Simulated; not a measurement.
# F6CdPdSiCaO4Li2, r2SCAN: a self-consistent calculation at fixed positions

Program: an electronic-structure code (development build), plane waves with its own PAW datasets. The cell is a stack of two films. It was generated, and needn't be a real material.

## Input

Lengths are in Å, energies in eV and positions fractional. Keys for the starting density, mixing and convergence are left out.

```yaml
crystal:
  lattice:
    - [4.930318, -0.017093, -0.032771]
    - [-2.334514, -4.721873, 0.064971]
    - [-0.058589, -0.093769, 8.894435]
  atoms:
    - { symbol: F, position: [0.454154, 0.220715, 0.130616] }
    - { symbol: F, position: [0.968633, 0.257966, 0.311818] }
    - { symbol: F, position: [0.515391, 0.402635, 0.463406] }
    - { symbol: F, position: [0.002271, 0.674884, 0.043084] }
    - { symbol: F, position: [0.101827, 0.859694, 0.405135] }
    - { symbol: F, position: [0.572058, 0.774065, 0.232248] }
    - { symbol: Cd, position: [0.552489, 0.099512, 0.341715] }
    - { symbol: Pd, position: [0.242503, 0.481759, 0.093651] }
    - { symbol: Si, position: [0.718188, 0.506301, 0.599141] }
    - { symbol: Ca, position: [0.026663, 0.154827, 0.815682] }
    - { symbol: O, position: [0.942071, 0.698948, 0.749869] }
    - { symbol: O, position: [0.340161, 0.46206, 0.624096] }
    - { symbol: O, position: [0.658915, 0.133143, 0.594574] }
    - { symbol: O, position: [0.49751, 0.079553, 0.881396] }
    - { symbol: Li, position: [0.371204, 0.824968, 0.707711] }
    - { symbol: Li, position: [0.668757, 0.519085, 0.909842] }
kpoints:
  mp_grid: { grid: [4, 4, 2], shift: [0.5, 0.5, 0.0] }
magnetization:
  spin_polarized: false
scf:
  occupations: { method: fermi_dirac }
  lower_state_search: "off"
hamiltonian:
  pseudopotentials: { kind: paw }
  xc: r2scan
basis:
  ecutwfc: 500
```

## Result

- Free energy: -25254.1916 eV per cell, -1578.3870 eV per atom (its zero depends on the PAW datasets)
- Energy extrapolated to zero smearing: -25254.0439 eV per cell
- Valence electrons: 124
- k-points at the start of the run: 16
- Spin: not polarised

Electrons near each atom are the smooth valence density's integral over a sphere (radii in Å: F 0.96, Cd 1.40, Pd 1.40, Si 1.40, Ca 1.40, O 0.95, Li 1.40). The spheres may overlap, only waves up to 11 Å⁻¹ are summed, and the values aren't ionic charges.

| Atom | Electrons |
|---|---|
| F 1 | 6.70 |
| F 2 | 6.74 |
| F 3 | 6.96 |
| F 4 | 6.72 |
| F 5 | 6.66 |
| F 6 | 6.69 |
| Cd 7 | 19.30 |
| Pd 8 | 17.17 |
| Si 9 | 6.14 |
| Ca 10 | 8.42 |
| O 11 | 5.74 |
| O 12 | 5.66 |
| O 13 | 5.64 |
| O 14 | 5.44 |
| Li 15 | 3.68 |
| Li 16 | 3.44 |

Long-wave Fourier components of the smooth valence density, as its integral over the cell times exp(-iG·r), in electrons:

| h k l | d, Å | Re | Im |
|---|---|---|---|
| 0 0 1 | 8.892 | -1.32 | -19.1 |
| 0 1 0 | 4.729 | -0.89 | -17.2 |
| 0 0 2 | 4.446 | -7.17 | 3.13 |
| 1 0 0 | 4.427 | -16.9 | -7.44 |
| 1 -1 0 | 4.315 | -12.7 | -1.85 |
| 0 1 1 | 4.212 | -20.1 | 4.44 |
| 0 1 -1 | 4.139 | -7.44 | 9.63 |
| 1 0 -1 | 3.967 | 15.5 | -28.0 |
| 1 0 1 | 3.959 | 8.85 | 1.52 |
| 1 -1 -1 | 3.916 | -1.54 | -2.57 |
| 1 -1 1 | 3.849 | 9.36 | 18.4 |
| 0 1 2 | 3.274 | -8.18 | 30.7 |
| 0 1 -2 | 3.206 | -24.0 | -28.9 |
| 1 0 -2 | 3.141 | 14.2 | -9.15 |

This state isn't known to be the ground state.
